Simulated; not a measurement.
# ZrO6SbBa2, LDA +U: a self-consistent calculation at fixed positions

Program: an electronic-structure code (development build), plane waves with its own PAW datasets. The cell is a known structure type with other elements put in, then strained and with its atoms displaced. It was generated, and needn't be a real material.

## Input

Lengths are in Å, energies in eV and positions fractional. Keys for the starting density, mixing and convergence are left out.

```yaml
crystal:
  lattice:
    - [-0.00245, 4.137693, 4.182812]
    - [4.249979, -0.049707, 4.230068]
    - [4.256642, 4.191612, -0.05637]
  atoms:
    - { symbol: Zr, position: [0.490834, 0.505531, 0.481298] }
    - { symbol: O, position: [0.773689, 0.232933, 0.227417] }
    - { symbol: O, position: [0.248308, 0.704618, 0.23048] }
    - { symbol: O, position: [0.307936, 0.719236, 0.783142] }
    - { symbol: O, position: [0.712242, 0.245508, 0.809008] }
    - { symbol: O, position: [0.22633, 0.246801, 0.773225] }
    - { symbol: O, position: [0.765939, 0.742811, 0.248362] }
    - { symbol: Sb, position: [0.981022, 0.979566, 0.002765] }
    - { symbol: Ba, position: [0.266964, 0.251841, 0.266359] }
    - { symbol: Ba, position: [0.740955, 0.806833, 0.733166] }
kpoints:
  mp_grid: { grid: [4, 4, 4], shift: [0.0, 0.5, 0.5] }
magnetization:
  spin_polarized: false
scf:
  occupations: { method: fermi_dirac }
  lower_state_search: "off"
hamiltonian:
  pseudopotentials: { kind: paw }
  xc: lda
  hubbard:
    projectors: all-electron-ortho-atomic
    sites: [{ species: Zr, l: d, u_eff: 2.77 }]
basis:
  ecutwfc: 420
```

## Result

- Free energy: -25310.8787 eV per cell, -2531.0879 eV per atom (its zero depends on the PAW datasets)
- Energy extrapolated to zero smearing: -25310.8316 eV per cell
- Valence electrons: 83
- k-points at the start of the run: 32
- Spin: not polarised

Electrons near each atom are the smooth valence density's integral over a sphere (radii in Å: Zr 1.40, O 0.95, Sb 1.40, Ba 1.40). The spheres may overlap, only waves up to 11 Å⁻¹ are summed, and the values aren't ionic charges.

| Atom | Electrons |
|---|---|
| Zr 1 | 10.03 |
| O 2 | 5.66 |
| O 3 | 5.70 |
| O 4 | 5.63 |
| O 5 | 5.68 |
| O 6 | 5.61 |
| O 7 | 5.74 |
| Sb 8 | 13.83 |
| Ba 9 | 7.40 |
| Ba 10 | 7.38 |

Eigenvalues of the Hubbard occupation matrices (for one spin):

- Zr 1 4d: 0.18 0.19 0.23 0.27 0.29

Long-wave Fourier components of the smooth valence density, as its integral over the cell times exp(-iG·r), in electrons:

| h k l | d, Å | Re | Im |
|---|---|---|---|
| 0 0 1 | 4.925 | 7.28 | -1.57 |
| 0 1 0 | 4.915 | 3.09 | 1.01 |
| 1 0 0 | 4.841 | 0.93 | 1.03 |
| 1 1 1 | 4.837 | 8.80 | 1.49 |
| 0 1 1 | 4.255 | 17.8 | 2.63 |
| 1 1 0 | 4.234 | 17.8 | 6.39 |
| 1 0 1 | 4.189 | 17.5 | -0.62 |
| 0 1 -1 | 3.015 | 12.1 | -2.69 |
| 1 0 -1 | 3.004 | 11.9 | 3.91 |
| 1 2 1 | 2.998 | 10.2 | 3.44 |
| 1 1 2 | 2.986 | 13.6 | 2.45 |
| 1 -1 0 | 2.983 | 13.0 | 5.25 |
| 2 1 1 | 2.942 | 10.5 | -3.24 |
| 1 1 -1 | 2.571 | 4.66 | 2.73 |

This state isn't known to be the ground state.
